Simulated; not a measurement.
# Y2Zn2, r2SCAN: a self-consistent calculation at fixed positions

Program: an electronic-structure code (development build), plane waves with its own PAW datasets. The cell is a crystal's, with a point defect. It was generated, and needn't be a real material.

## Input

Lengths are in Å, energies in eV and positions fractional. Keys for the starting density, mixing and convergence are left out.

```yaml
crystal:
  lattice:
    - [7.184705, -0.052188, -0.000692]
    - [-0.026094, 3.601408, 0.006519]
    - [-0.000346, 0.006519, 3.614733]
  atoms:
    - { symbol: "Y", position: [0.296983, 0.468616, 0.465323] }
    - { symbol: Zn, position: [0.782245, 0.513961, 0.434589] }
    - { symbol: "Y", position: [0.016578, 0.973068, 0.95632] }
    - { symbol: Zn, position: [0.518097, 0.086499, 0.020089] }
kpoints:
  mp_grid: { grid: [3, 5, 5], shift: [0.0, 0.5, 0.0] }
magnetization:
  spin_polarized: false
scf:
  occupations: { method: fermi_dirac, width: 0.1391 }
  lower_state_search: "off"
hamiltonian:
  pseudopotentials: { kind: paw }
  xc: r2scan
basis:
  ecutwfc: 500
```

## Result

- Free energy: -14370.5931 eV per cell, -3592.6483 eV per atom (its zero depends on the PAW datasets)
- Energy extrapolated to zero smearing: -14370.4911 eV per cell
- Valence electrons: 46
- k-points at the start of the run: 38
- Spin: not polarised

Electrons near each atom are the smooth valence density's integral over a sphere (radii in Å: Y 1.40, Zn 1.40). The spheres may overlap, only waves up to 11 Å⁻¹ are summed, and the values aren't ionic charges.

| Atom | Electrons |
|---|---|
| Y 1 | 8.99 |
| Zn 2 | 11.08 |
| Y 3 | 8.97 |
| Zn 4 | 11.14 |

Long-wave Fourier components of the smooth valence density, as its integral over the cell times exp(-iG·r), in electrons:

| h k l | d, Å | Re | Im |
|---|---|---|---|
| 1 0 0 | 7.184 | -2.20 | 2.17 |
| 0 0 1 | 3.615 | 0.60 | -4.57 |
| 0 1 0 | 3.601 | -1.29 | -4.17 |
| 2 0 0 | 3.592 | 1.44 | 3.77 |
| 1 -1 0 | 3.238 | -0.89 | -9.03 |
| 1 0 -1 | 3.229 | -5.89 | -4.51 |
| 1 0 1 | 3.229 | -0.77 | 0.03 |
| 1 1 0 | 3.201 | -3.37 | 2.90 |
| 2 -1 0 | 2.562 | 21.5 | -4.60 |
| 0 1 1 | 2.556 | 20.8 | 1.13 |
| 2 0 -1 | 2.548 | 19.5 | -11.3 |
| 2 0 1 | 2.548 | 23.0 | -3.86 |
| 0 1 -1 | 2.547 | 22.0 | -7.29 |
| 2 1 0 | 2.525 | 20.2 | -10.6 |

This state isn't known to be the ground state.
